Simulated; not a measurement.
# O6Bi2Ag2, a composed functional: a self-consistent calculation at fixed positions

Program: an electronic-structure code (development build), plane waves with its own PAW datasets. The cell is a known structure type with other elements put in, at an estimated volume, with no exact symmetry. It was generated, and needn't be a real material.

## Input

Lengths are in Å, energies in eV and positions fractional. Keys for the starting density, mixing and convergence are left out.

```yaml
crystal:
  lattice:
    - [5.76302281, 0.00167549, -0.0044018]
    - [-2.88006009, 5.00210421, 0.00465267]
    - [-0.00515945, -3.33259452, 5.49335718]
  atoms:
    - { symbol: O, position: [0.571945, 0.501533, 0.781434] }
    - { symbol: O, position: [0.250714, 0.858254, 0.808791] }
    - { symbol: O, position: [0.964541, 0.27137, 0.789696] }
    - { symbol: O, position: [0.513194, 0.522808, 0.210882] }
    - { symbol: O, position: [0.744204, 0.221652, 0.282449] }
    - { symbol: O, position: [0.061747, 0.800619, 0.224718] }
    - { symbol: Bi, position: [0.374012, 0.701505, 0.017444] }
    - { symbol: Bi, position: [0.660211, 0.328352, 0.967915] }
    - { symbol: Ag, position: [0.135886, 0.261746, 0.376058] }
    - { symbol: Ag, position: [0.887566, 0.732491, 0.634583] }
kpoints:
  mp_grid: { grid: [4, 4, 4], shift: [0.5, 0.0, 0.5] }
magnetization:
  spin_polarized: false
scf:
  occupations: { method: fermi_dirac }
  lower_state_search: "off"
hamiltonian:
  pseudopotentials: { kind: paw }
  xc:
    exchange: { pbe: { weight: 1.0, kappa: 0.989, mu: 0.2623 } }
    correlation: pbesol
basis:
  ecutwfc: 420
```

## Result

- Free energy: -43686.1108 eV per cell, -4368.6111 eV per atom (its zero depends on the PAW datasets)
- Energy extrapolated to zero smearing: -43686.0651 eV per cell
- Valence electrons: 104
- k-points at the start of the run: 32
- Spin: not polarised

Electrons near each atom are the smooth valence density's integral over a sphere (radii in Å: O 0.95, Bi 1.40, Ag 1.40). The spheres may overlap, only waves up to 11 Å⁻¹ are summed, and the values aren't ionic charges.

| Atom | Electrons |
|---|---|
| O 1 | 5.68 |
| O 2 | 5.63 |
| O 3 | 5.57 |
| O 4 | 5.67 |
| O 5 | 5.49 |
| O 6 | 5.53 |
| Bi 7 | 12.78 |
| Bi 8 | 13.06 |
| Ag 9 | 17.86 |
| Ag 10 | 18.02 |

Long-wave Fourier components of the smooth valence density, as its integral over the cell times exp(-iG·r), in electrons:

| h k l | d, Å | Re | Im |
|---|---|---|---|
| 0 0 1 | 5.495 | 6.09 | 1.41 |
| 0 1 -1 | 4.786 | 10.3 | 5.47 |
| 1 -1 0 | 4.781 | 7.94 | -6.65 |
| 1 0 0 | 4.779 | 8.74 | 1.75 |
| 0 1 0 | 4.279 | -16.0 | 0.15 |
| 1 0 -1 | 4.274 | -14.7 | -1.70 |
| 1 -1 1 | 4.267 | -5.64 | -2.62 |
| 1 -1 -1 | 3.181 | -31.8 | 1.50 |
| 0 1 -2 | 3.179 | -35.0 | -1.42 |
| 1 0 1 | 3.178 | -33.8 | 2.12 |
| 1 1 -1 | 2.887 | 29.6 | -2.90 |
| 1 -2 1 | 2.886 | 27.2 | -2.83 |
| 2 -1 0 | 2.881 | 24.1 | -3.41 |
| 0 1 1 | 2.754 | -18.5 | 1.99 |

This state isn't known to be the ground state.
